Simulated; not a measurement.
# Sb2O3, RPBE: a self-consistent calculation at fixed positions

Program: an electronic-structure code (development build), plane waves with its own PAW datasets. The system is an isolated atom, molecule or cluster in a periodic box.

## Input

Lengths are in Å, energies in eV and positions fractional. Keys for the starting density, mixing and convergence are left out.

```yaml
crystal:
  lattice:
    - [16.807496, 0.0, 0.0]
    - [0.0, 16.807496, 0.0]
    - [0.0, 0.0, 16.807496]
  atoms:
    - { symbol: Sb, position: [0.5, 0.5, 0.5] }
    - { symbol: O, position: [0.548157184, 0.59896748, 0.552177581] }
    - { symbol: O, position: [0.390212991, 0.492221532, 0.552177581] }
    - { symbol: O, position: [0.561629824, 0.408810872, 0.552177581] }
    - { symbol: Sb, position: [0.342055807, 0.591189011, 0.604355162] }
kpoints:
  mp_grid: { grid: [1, 1, 1], shift: [0.0, 0.0, 0.0] }
magnetization:
  spin_polarized: false
scf:
  occupations: { method: cold, width: 0.0381 }
  lower_state_search: "off"
hamiltonian:
  pseudopotentials: { kind: paw }
  xc: rpbe
basis:
  ecutwfc: 420
```

## Result

- Free energy: -14686.1641 eV per cell, -2937.2328 eV per atom (its zero depends on the PAW datasets)
- Energy extrapolated to zero smearing: -14686.1657 eV per cell
- Valence electrons: 48
- k-points at the start of the run: 1
- Spin: not polarised

Electrons near each atom are the smooth valence density's integral over a sphere (radii in Å: Sb 1.40, O 0.95). The spheres may overlap, only waves up to 11 Å⁻¹ are summed, and the values aren't ionic charges.

| Atom | Electrons |
|---|---|
| Sb 1 | 13.15 |
| O 2 | 5.39 |
| O 3 | 5.57 |
| O 4 | 5.39 |
| Sb 5 | 12.84 |

Long-wave Fourier components of the smooth valence density, as its integral over the cell times exp(-iG·r), in electrons:

| h k l | d, Å | Re | Im |
|---|---|---|---|
| 0 0 1 | 16.808 | -43.2 | 14.7 |
| 0 1 0 | 16.808 | -42.7 | 7.66 |
| 1 0 0 | 16.808 | -38.6 | -11.6 |
| 0 1 1 | 11.885 | 34.1 | -18.4 |
| 0 1 -1 | 11.885 | 43.2 | 6.45 |
| 1 0 1 | 11.885 | 42.5 | -0.98 |
| 1 0 -1 | 11.885 | 28.5 | 18.9 |
| 1 1 0 | 11.885 | 41.0 | 5.96 |
| 1 -1 0 | 11.885 | 28.3 | 14.5 |
| 1 1 1 | 9.704 | -40.4 | 7.48 |
| 1 1 -1 | 9.704 | -33.5 | -16.8 |
| 1 -1 1 | 9.704 | -35.6 | -6.71 |
| 1 -1 -1 | 9.704 | -18.6 | -16.0 |
| 0 0 2 | 8.404 | 31.2 | -24.0 |

This state isn't known to be the ground state.
